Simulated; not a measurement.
# K2OsCl6, r2SCAN with spin-orbit coupling: a self-consistent calculation at fixed positions

Program: an electronic-structure code (development build), plane waves with its own PAW datasets. The cell matches entry 1011311 of the Crystallography Open Database, at 1.049 times its volume per atom.

## Input

Lengths are in Å, energies in eV and positions fractional. Keys for the starting density, mixing and convergence are left out.

```yaml
crystal:
  lattice:
    - [0.0, 4.942358, 4.942358]
    - [4.942358, 0.0, 4.942358]
    - [4.942358, 4.942358, 0.0]
  atoms:
    - { symbol: K, position: [0.25, 0.25, 0.25] }
    - { symbol: K, position: [0.75, 0.75, 0.75] }
    - { symbol: Os, position: [0.0, 0.0, 0.0] }
    - { symbol: Cl, position: [0.757, 0.243, 0.243] }
    - { symbol: Cl, position: [0.243, 0.757, 0.243] }
    - { symbol: Cl, position: [0.243, 0.757, 0.757] }
    - { symbol: Cl, position: [0.757, 0.243, 0.757] }
    - { symbol: Cl, position: [0.243, 0.243, 0.757] }
    - { symbol: Cl, position: [0.757, 0.757, 0.243] }
kpoints:
  mp_grid: { grid: [3, 3, 3], shift: [0.0, 0.0, 0.0] }
magnetization:
  noncollinear: true
  spin_orbit: true
scf:
  occupations: { method: fermi_dirac, width: 0.0211 }
hamiltonian:
  pseudopotentials: { kind: paw_fr }
  xc: r2scan
total_charge: 1
basis:
  ecutwfc: 500
```

## Result

- Free energy: -20971.4070 eV per cell, -2330.1563 eV per atom (its zero depends on the PAW datasets)
- Energy extrapolated to zero smearing: -20971.3990 eV per cell
- Valence electrons: 75
- k-points at the start of the run: 4
- Spin: spinor wavefunctions, with every site's spin moment under 0.01 μB

Electrons near each atom are the smooth valence density's integral over a sphere (radii in Å: K 1.40, Os 1.40, Cl 1.28). The spheres may overlap, only waves up to 11 Å⁻¹ are summed, and the values aren't ionic charges.

| Atom | Electrons |
|---|---|
| K 1 | 7.77 |
| K 2 | 7.77 |
| Os 3 | 14.45 |
| Cl 4 | 6.15 |
| Cl 5 | 6.15 |
| Cl 6 | 6.15 |
| Cl 7 | 6.15 |
| Cl 8 | 6.15 |
| Cl 9 | 6.15 |

Long-wave Fourier components of the smooth valence density, as its integral over the cell times exp(-iG·r), in electrons:

| h k l | d, Å | Re | Im |
|---|---|---|---|
| 0 0 1 | 5.707 | 14.8 | 0.00 |
| 0 1 0 | 5.707 | 14.8 | 0.00 |
| 1 0 0 | 5.707 | 14.8 | 0.00 |
| 1 1 1 | 5.707 | 14.8 | 0.00 |
| 0 1 1 | 4.942 | 9.51 | 0.00 |
| 1 0 1 | 4.942 | 9.51 | 0.00 |
| 1 1 0 | 4.942 | 9.51 | 0.00 |
| 0 1 -1 | 3.495 | 13.1 | 0.00 |
| 1 0 -1 | 3.495 | 13.1 | 0.00 |
| 1 1 2 | 3.495 | 13.1 | 0.00 |
| 1 2 1 | 3.495 | 13.1 | 0.00 |
| 1 -1 0 | 3.495 | 13.1 | 0.00 |
| 2 1 1 | 3.495 | 13.1 | 0.00 |
| 0 1 2 | 2.980 | 8.50 | 0.00 |

A later search on this cell and these settings reached a lower state, so the state above isn't the ground state.
